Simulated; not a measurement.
# Co6F3, a composed functional: a self-consistent calculation at fixed positions

Program: an electronic-structure code (development build), plane waves with its own PAW datasets. The cell is a known structure type with other elements put in, at an estimated volume. It was generated, and needn't be a real material.

## Input

Lengths are in Å, energies in eV and positions fractional. Keys for the starting density, mixing and convergence are left out.

```yaml
crystal:
  lattice:
    - [5.469684, 0.0, 0.0]
    - [-2.734842, 4.736888, 0.0]
    - [0.0, 0.0, 3.223273]
  atoms:
    - { symbol: Co, position: [0.255, 0.0, 0.0] }
    - { symbol: Co, position: [0.745, 0.745, 0.0] }
    - { symbol: Co, position: [0.0, 0.255, 0.0] }
    - { symbol: Co, position: [0.596, 0.0, 0.5] }
    - { symbol: Co, position: [0.404, 0.404, 0.5] }
    - { symbol: Co, position: [0.0, 0.596, 0.5] }
    - { symbol: F, position: [0.33333, 0.66667, 0.0] }
    - { symbol: F, position: [0.66667, 0.33333, 0.0] }
    - { symbol: F, position: [0.0, 0.0, 0.5] }
kpoints:
  mp_grid: { grid: [4, 4, 6], shift: [0.0, 0.0, 0.0] }
magnetization:
  spin_polarized: false
scf:
  occupations: { method: tetrahedron }
  lower_state_search: "off"
hamiltonian:
  pseudopotentials: { kind: paw }
  xc: { exchange: r2scan, correlation: pbe }
basis:
  ecutwfc: 500
```

## Result

- Free energy: -33198.4327 eV per cell, -3688.7147 eV per atom (its zero depends on the PAW datasets)
- Valence electrons: 123
- k-points at the start of the run: 16
- Spin: not polarised

Electrons near each atom are the smooth valence density's integral over a sphere (radii in Å: Co 1.39, F 0.96). The spheres may overlap, only waves up to 11 Å⁻¹ are summed, and the values aren't ionic charges.

| Atom | Electrons |
|---|---|
| Co 1 | 17.05 |
| Co 2 | 17.05 |
| Co 3 | 17.05 |
| Co 4 | 16.68 |
| Co 5 | 16.68 |
| Co 6 | 16.68 |
| F 7 | 6.80 |
| F 8 | 6.80 |
| F 9 | 6.86 |

Long-wave Fourier components of the smooth valence density, as its integral over the cell times exp(-iG·r), in electrons:

| h k l | d, Å | Re | Im |
|---|---|---|---|
| 0 1 0 | 4.737 | 4.32 | 0.00 |
| 1 0 0 | 4.737 | 4.32 | 0.00 |
| 1 -1 0 | 4.737 | 4.32 | 0.00 |
| 0 0 1 | 3.223 | 5.42 | 0.00 |
| 1 1 0 | 2.735 | -13.1 | 0.09 |
| 1 -2 0 | 2.735 | -13.1 | 0.09 |
| 2 -1 0 | 2.735 | -13.1 | -0.09 |
| 0 1 1 | 2.665 | 8.78 | 0.00 |
| 0 1 -1 | 2.665 | 8.78 | 0.00 |
| 1 0 1 | 2.665 | 8.78 | 0.00 |
| 1 0 -1 | 2.665 | 8.78 | 0.00 |
| 1 -1 1 | 2.665 | 8.78 | 0.00 |
| 1 -1 -1 | 2.665 | 8.78 | 0.00 |
| 0 2 0 | 2.368 | 7.82 | 0.00 |

This state isn't known to be the ground state.
